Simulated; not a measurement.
# Ca2Ti2O6, r2SCAN: a self-consistent calculation at fixed positions

Program: an electronic-structure code (development build), plane waves with its own PAW datasets. The cell matches entry 1011210 of the Crystallography Open Database, at 1.025 times its volume per atom.

## Input

Lengths are in Å, energies in eV and positions fractional. Keys for the starting density, mixing and convergence are left out.

```yaml
crystal:
  lattice:
    - [5.34529877, 0.0, 0.0]
    - [2.67264938, -2.70491071, -3.80784486]
    - [2.67264938, 2.70491071, -3.80784486]
  atoms:
    - { symbol: Ca, position: [0.0, 0.5, 0.5] }
    - { symbol: Ca, position: [0.5, 0.0, 0.0] }
    - { symbol: Ti, position: [0.25, 0.75, 0.75] }
    - { symbol: Ti, position: [0.75, 0.25, 0.25] }
    - { symbol: O, position: [0.0, 0.0, 0.0] }
    - { symbol: O, position: [0.5, 0.5, 0.5] }
    - { symbol: O, position: [0.0, 0.0, 0.5] }
    - { symbol: O, position: [0.5, 0.5, 0.0] }
    - { symbol: O, position: [0.0, 0.5, 0.0] }
    - { symbol: O, position: [0.5, 0.0, 0.5] }
kpoints:
  mp_grid: { grid: [4, 4, 4], shift: [0.0, 0.5, 0.5] }
magnetization:
  spin_polarized: false
scf:
  occupations: { method: fermi_dirac }
hamiltonian:
  pseudopotentials: { kind: paw }
  xc: r2scan
basis:
  ecutwfc: 500
```

## Result

- Free energy: -12081.7222 eV per cell, -1208.1722 eV per atom (its zero depends on the PAW datasets)
- Energy extrapolated to zero smearing: -12081.7222 eV per cell
- Valence electrons: 80
- k-points at the start of the run: 17
- Spin: not polarised

Electrons near each atom are the smooth valence density's integral over a sphere (radii in Å: Ca 1.40, Ti 1.40, O 0.95). The spheres may overlap, only waves up to 11 Å⁻¹ are summed, and the values aren't ionic charges.

| Atom | Electrons |
|---|---|
| Ca 1 | 8.35 |
| Ca 2 | 8.35 |
| Ti 3 | 12.53 |
| Ti 4 | 12.53 |
| O 5 | 5.82 |
| O 6 | 5.82 |
| O 7 | 5.82 |
| O 8 | 5.82 |
| O 9 | 5.82 |
| O 10 | 5.82 |

Long-wave Fourier components of the smooth valence density, as the integral over the cell of the density times exp(-iG·r), in electrons:

| h k l | d, Å | Re | Im |
|---|---|---|---|
| 0 1 1 | 3.808 | -13.7 | 0.00 |
| 1 0 1 | 3.802 | 13.7 | 0.00 |
| 1 1 0 | 3.802 | 13.7 | 0.00 |
| 0 1 -1 | 2.705 | 14.8 | 0.00 |
| 1 1 2 | 2.691 | -14.8 | 0.00 |
| 1 2 1 | 2.691 | -14.8 | 0.00 |
| 1 0 -1 | 2.691 | -14.8 | 0.00 |
| 1 -1 0 | 2.691 | -14.8 | 0.00 |
| 2 1 1 | 2.673 | 14.7 | 0.00 |
| 0 0 2 | 2.205 | 18.3 | 0.00 |
| 0 2 0 | 2.205 | 18.3 | 0.00 |
| 2 2 2 | 2.188 | 18.1 | 0.00 |
| 2 0 0 | 2.188 | 18.1 | 0.00 |
| 0 2 2 | 1.904 | 32.6 | 0.00 |

This state isn't known to be the ground state.
